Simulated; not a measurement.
# F8Y2Li2, PBE: a self-consistent calculation at fixed positions

Program: an electronic-structure code (development build), plane waves with its own PAW datasets. The cell is a known structure type with other elements put in, then strained and with its atoms displaced. It was generated, and needn't be a real material.

## Input

Lengths are in Å, energies in eV and positions fractional. Keys for the starting density, mixing and convergence are left out.

```yaml
crystal:
  lattice:
    - [-0.131895, 5.123622, -0.019514]
    - [5.099157, -0.131895, -0.003866]
    - [2.487541, 2.5156, -5.195909]
  atoms:
    - { symbol: F, position: [0.120591, 0.322816, 0.921982] }
    - { symbol: F, position: [0.805507, 0.95687, 0.438522] }
    - { symbol: F, position: [0.474758, 0.761333, 0.906422] }
    - { symbol: F, position: [0.245296, 0.63007, 0.426492] }
    - { symbol: F, position: [0.877911, 0.686788, 0.074291] }
    - { symbol: F, position: [0.176067, 0.03297, 0.582149] }
    - { symbol: F, position: [0.544005, 0.237998, 0.098656] }
    - { symbol: F, position: [0.745056, 0.389057, 0.590867] }
    - { symbol: "Y", position: [0.874794, 0.614953, 0.762464] }
    - { symbol: "Y", position: [0.15317, 0.375393, 0.24527] }
    - { symbol: Li, position: [0.379521, 0.12565, 0.763879] }
    - { symbol: Li, position: [0.640354, 0.882306, 0.23387] }
kpoints:
  mp_grid: { grid: [4, 4, 4], shift: [0.0, 0.0, 0.5] }
magnetization:
  spin_polarized: false
scf:
  occupations: { method: fermi_dirac }
  lower_state_search: "off"
hamiltonian:
  pseudopotentials: { kind: paw }
  xc: pbe
basis:
  ecutwfc: 420
```

## Result

- Free energy: -14595.5365 eV per cell, -1216.2947 eV per atom (its zero depends on the PAW datasets)
- Energy extrapolated to zero smearing: -14595.5365 eV per cell
- Valence electrons: 84
- k-points at the start of the run: 32
- Spin: not polarised

Electrons near each atom are the smooth valence density's integral over a sphere (radii in Å: F 0.96, Y 1.40, Li 1.40). The spheres may overlap, only waves up to 11 Å⁻¹ are summed, and the values aren't ionic charges.

| Atom | Electrons |
|---|---|
| F 1 | 6.78 |
| F 2 | 6.76 |
| F 3 | 6.78 |
| F 4 | 6.78 |
| F 5 | 6.78 |
| F 6 | 6.78 |
| F 7 | 6.80 |
| F 8 | 6.78 |
| Y 9 | 9.29 |
| Y 10 | 9.07 |
| Li 11 | 3.65 |
| Li 12 | 3.79 |

Long-wave Fourier components of the smooth valence density, as the integral over the cell of the density times exp(-iG·r), in electrons:

| h k l | d, Å | Re | Im |
|---|---|---|---|
| 0 0 1 | 5.184 | 0.51 | 1.37 |
| 1 0 1 | 4.604 | -10.1 | 2.06 |
| 1 0 0 | 4.576 | 8.35 | 0.50 |
| 0 1 1 | 4.575 | -10.8 | -1.17 |
| 0 1 0 | 4.569 | -8.88 | 0.76 |
| 1 -1 0 | 3.708 | 0.32 | -0.32 |
| 1 1 1 | 3.521 | 1.48 | -0.24 |
| 1 -1 1 | 3.022 | 12.6 | -0.58 |
| 1 -1 -1 | 3.010 | -9.96 | 0.67 |
| 1 1 2 | 2.922 | 11.7 | -1.60 |
| 1 1 0 | 2.904 | -13.0 | 1.02 |
| 1 0 2 | 2.874 | 8.93 | 0.91 |
| 0 1 2 | 2.862 | -5.72 | 1.48 |
| 0 1 -1 | 2.858 | -4.97 | -0.08 |

This state isn't known to be the ground state.
